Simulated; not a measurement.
# CoS4Mo2, PBE: a self-consistent calculation at fixed positions

Program: an electronic-structure code (development build), plane waves with its own PAW datasets. The cell is strained, with displaced atoms. It was generated, and needn't be a real material.

## Input

Lengths are in Å, energies in eV and positions fractional. Keys for the starting density, mixing and convergence are left out.

```yaml
crystal:
  lattice:
    - [0.002143, 3.284498, -0.009791]
    - [3.663882, -1.655256, 5.102943]
    - [2.859379, 0.017287, -5.120591]
  atoms:
    - { symbol: Co, position: [0.979851, 0.03757, 0.014057] }
    - { symbol: S, position: [0.400579, 0.735812, 0.027781] }
    - { symbol: S, position: [0.693529, 0.312608, 0.069879] }
    - { symbol: S, position: [0.08096, 0.197157, 0.464902] }
    - { symbol: S, position: [0.94012, 0.790325, 0.53842] }
    - { symbol: Mo, position: [0.278412, 0.498777, 0.307805] }
    - { symbol: Mo, position: [0.786833, 0.497378, 0.704829] }
kpoints:
  mp_grid: { grid: [6, 3, 4], shift: [0.0, 0.0, 0.5] }
magnetization:
  spin_polarized: false
scf:
  occupations: { method: fermi_dirac }
  lower_state_search: "off"
hamiltonian:
  pseudopotentials: { kind: paw }
  xc: pbe
basis:
  ecutwfc: 420
```

## Result

- Free energy: -18648.5111 eV per cell, -2664.0730 eV per atom (its zero depends on the PAW datasets)
- Energy extrapolated to zero smearing: -18648.4427 eV per cell
- Valence electrons: 69
- k-points at the start of the run: 36
- Spin: not polarised

Electrons near each atom are the smooth valence density's integral over a sphere (radii in Å: Co 1.39, S 1.32, Mo 1.40). The spheres may overlap, only waves up to 11 Å⁻¹ are summed, and the values aren't ionic charges.

| Atom | Electrons |
|---|---|
| Co 1 | 16.83 |
| S 2 | 5.47 |
| S 3 | 6.08 |
| S 4 | 5.53 |
| S 5 | 5.54 |
| Mo 6 | 13.40 |
| Mo 7 | 12.81 |

Long-wave Fourier components of the smooth valence density, as its integral over the cell times exp(-iG·r), in electrons:

| h k l | d, Å | Re | Im |
|---|---|---|---|
| 0 1 0 | 5.685 | -7.70 | -3.44 |
| 0 0 1 | 5.311 | 7.68 | -3.73 |
| 0 1 -1 | 5.111 | 20.5 | -2.06 |
| 0 1 1 | 3.253 | 12.9 | -3.43 |
| 1 -1 0 | 3.157 | 11.8 | 4.89 |
| 1 0 0 | 3.154 | 15.0 | 2.19 |
| 0 2 -1 | 3.116 | 6.80 | -4.68 |
| 0 1 -2 | 2.929 | 23.6 | 0.37 |
| 1 -1 1 | 2.872 | 20.0 | 1.59 |
| 1 0 -1 | 2.858 | 18.5 | 0.59 |
| 0 2 0 | 2.843 | 17.5 | -4.29 |
| 0 0 2 | 2.655 | 7.87 | -3.67 |
| 1 0 1 | 2.586 | -5.75 | 4.83 |
| 1 -1 -1 | 2.579 | -6.58 | 7.24 |

This state isn't known to be the ground state.
